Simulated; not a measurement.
# GeS4SrCe2, PBEsol: a self-consistent calculation at fixed positions

Program: an electronic-structure code (development build), plane waves with its own PAW datasets. The cell is a known structure type with other elements put in, then strained and with its atoms displaced. It was generated, and needn't be a real material.

## Input

Lengths are in Å, energies in eV and positions fractional. Keys for the starting density, mixing and convergence are left out.

```yaml
crystal:
  lattice:
    - [-3.535867, 3.433624, 4.035309]
    - [3.629749, -3.613701, 4.266536]
    - [3.514981, 3.592815, -4.187298]
  atoms:
    - { symbol: Ge, position: [0.504976, 0.517772, 0.017691] }
    - { symbol: S, position: [0.13291, 0.549138, 0.006005] }
    - { symbol: S, position: [0.470236, 0.46599, 0.611794] }
    - { symbol: S, position: [0.535896, 0.128091, 0.984997] }
    - { symbol: S, position: [0.860436, 0.86363, 0.398084] }
    - { symbol: Sr, position: [0.995887, 0.988298, 0.002341] }
    - { symbol: Ce, position: [0.723126, 0.25183, 0.506529] }
    - { symbol: Ce, position: [0.261576, 0.755531, 0.507251] }
kpoints:
  mp_grid: { grid: [4, 4, 4], shift: [0.0, 0.0, 0.5] }
magnetization:
  spin_polarized: false
scf:
  occupations: { method: gaussian, width: 0.0324 }
  lower_state_search: "off"
hamiltonian:
  pseudopotentials: { kind: paw }
  xc: pbesol
basis:
  ecutwfc: 420
```

## Result

- Free energy: -24263.0225 eV per cell, -3032.8778 eV per atom (its zero depends on the PAW datasets)
- Energy extrapolated to zero smearing: -24263.0171 eV per cell
- Valence electrons: 72
- k-points at the start of the run: 32
- Spin: not polarised

Electrons near each atom are the smooth valence density's integral over a sphere (radii in Å: Ge 1.40, S 1.32, Sr 1.40, Ce 1.40). The spheres may overlap, only waves up to 11 Å⁻¹ are summed, and the values aren't ionic charges.

| Atom | Electrons |
|---|---|
| Ge 1 | 12.92 |
| S 2 | 5.43 |
| S 3 | 5.50 |
| S 4 | 5.40 |
| S 5 | 5.41 |
| Sr 6 | 7.97 |
| Ce 7 | 9.48 |
| Ce 8 | 9.49 |

Long-wave Fourier components of the smooth valence density, as its integral over the cell times exp(-iG·r), in electrons:

| h k l | d, Å | Re | Im |
|---|---|---|---|
| 0 1 -1 | 5.477 | -8.29 | 0.96 |
| 0 1 0 | 5.473 | -7.22 | 2.51 |
| 1 0 -1 | 5.354 | -5.45 | 0.21 |
| 1 0 0 | 5.248 | -9.87 | 0.76 |
| 1 -1 0 | 5.020 | 3.96 | -0.86 |
| 0 0 1 | 4.995 | 4.44 | -0.20 |
| 1 1 -1 | 4.147 | -3.60 | -0.43 |
| 1 -1 -1 | 3.572 | 16.0 | 3.10 |
| 1 -1 1 | 3.511 | 16.7 | -0.44 |
| 0 2 -1 | 3.273 | 24.9 | -10.5 |
| 1 1 -2 | 3.215 | 24.5 | 12.2 |
| 1 1 0 | 3.167 | 24.1 | 8.48 |
| 2 0 -1 | 3.127 | 23.7 | -7.26 |
| 1 -2 0 | 3.018 | -2.68 | -6.79 |

This state isn't known to be the ground state.
